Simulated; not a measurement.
# ReBr5K2, r2SCAN: a self-consistent calculation at fixed positions

Program: an electronic-structure code (development build), plane waves with its own PAW datasets. The cell is a crystal's, with a point defect. It was generated, and needn't be a real material.

## Input

Lengths are in Å, energies in eV and positions fractional. Keys for the starting density, mixing and convergence are left out.

```yaml
crystal:
  lattice:
    - [-0.255544, 5.429059, 5.273972]
    - [5.189128, -0.163431, 5.181859]
    - [5.040698, 5.188516, -0.015001]
  atoms:
    - { symbol: Re, position: [0.995178, 0.999841, 0.002016] }
    - { symbol: Br, position: [0.768271, 0.236653, 0.241258] }
    - { symbol: Br, position: [0.231338, 0.754862, 0.768463] }
    - { symbol: Br, position: [0.763602, 0.243152, 0.74989] }
    - { symbol: Br, position: [0.236719, 0.231747, 0.76849] }
    - { symbol: Br, position: [0.754169, 0.765779, 0.23824] }
    - { symbol: K, position: [0.252037, 0.249153, 0.251585] }
    - { symbol: K, position: [0.745773, 0.74956, 0.751791] }
kpoints:
  mp_grid: { grid: [3, 3, 3], shift: [0.5, 0.5, 0.5] }
magnetization:
  spin_polarized: false
scf:
  occupations: { method: gaussian, width: 0.0213 }
  lower_state_search: "off"
hamiltonian:
  pseudopotentials: { kind: paw }
  xc: r2scan
total_charge: -2
basis:
  ecutwfc: 500
```

## Result

- Free energy: -27927.9246 eV per cell, -3490.9906 eV per atom (its zero depends on the PAW datasets)
- Energy extrapolated to zero smearing: -27927.9237 eV per cell
- Valence electrons: 70
- k-points at the start of the run: 14
- Spin: not polarised

Electrons near each atom are the smooth valence density's integral over a sphere (radii in Å: Re 1.40, Br 1.40, K 1.40). The spheres may overlap, only waves up to 11 Å⁻¹ are summed, and the values aren't ionic charges.

| Atom | Electrons |
|---|---|
| Re 1 | 13.79 |
| Br 2 | 6.24 |
| Br 3 | 6.22 |
| Br 4 | 6.18 |
| Br 5 | 6.24 |
| Br 6 | 6.24 |
| K 7 | 7.80 |
| K 8 | 7.80 |

Long-wave Fourier components of the smooth valence density, as its integral over the cell times exp(-iG·r), in electrons:

| h k l | d, Å | Re | Im |
|---|---|---|---|
| 1 0 0 | 6.329 | 15.2 | 6.27 |
| 0 1 0 | 6.183 | 15.1 | -5.76 |
| 0 0 1 | 5.963 | 14.8 | 5.47 |
| 1 1 1 | 5.937 | 14.3 | 5.93 |
| 1 0 1 | 5.378 | 14.5 | 0.46 |
| 1 1 0 | 5.234 | 3.67 | -0.08 |
| 0 1 1 | 5.231 | 3.66 | 0.05 |
| 1 -1 0 | 3.900 | 18.4 | 1.25 |
| 2 1 1 | 3.776 | 17.9 | 0.73 |
| 1 0 -1 | 3.737 | 9.99 | -0.31 |
| 0 1 -1 | 3.726 | 17.9 | 0.37 |
| 1 2 1 | 3.664 | 9.90 | -0.14 |
| 1 1 2 | 3.615 | 17.4 | 0.34 |
| 2 0 1 | 3.316 | 10.1 | -3.03 |

This state isn't known to be the ground state.
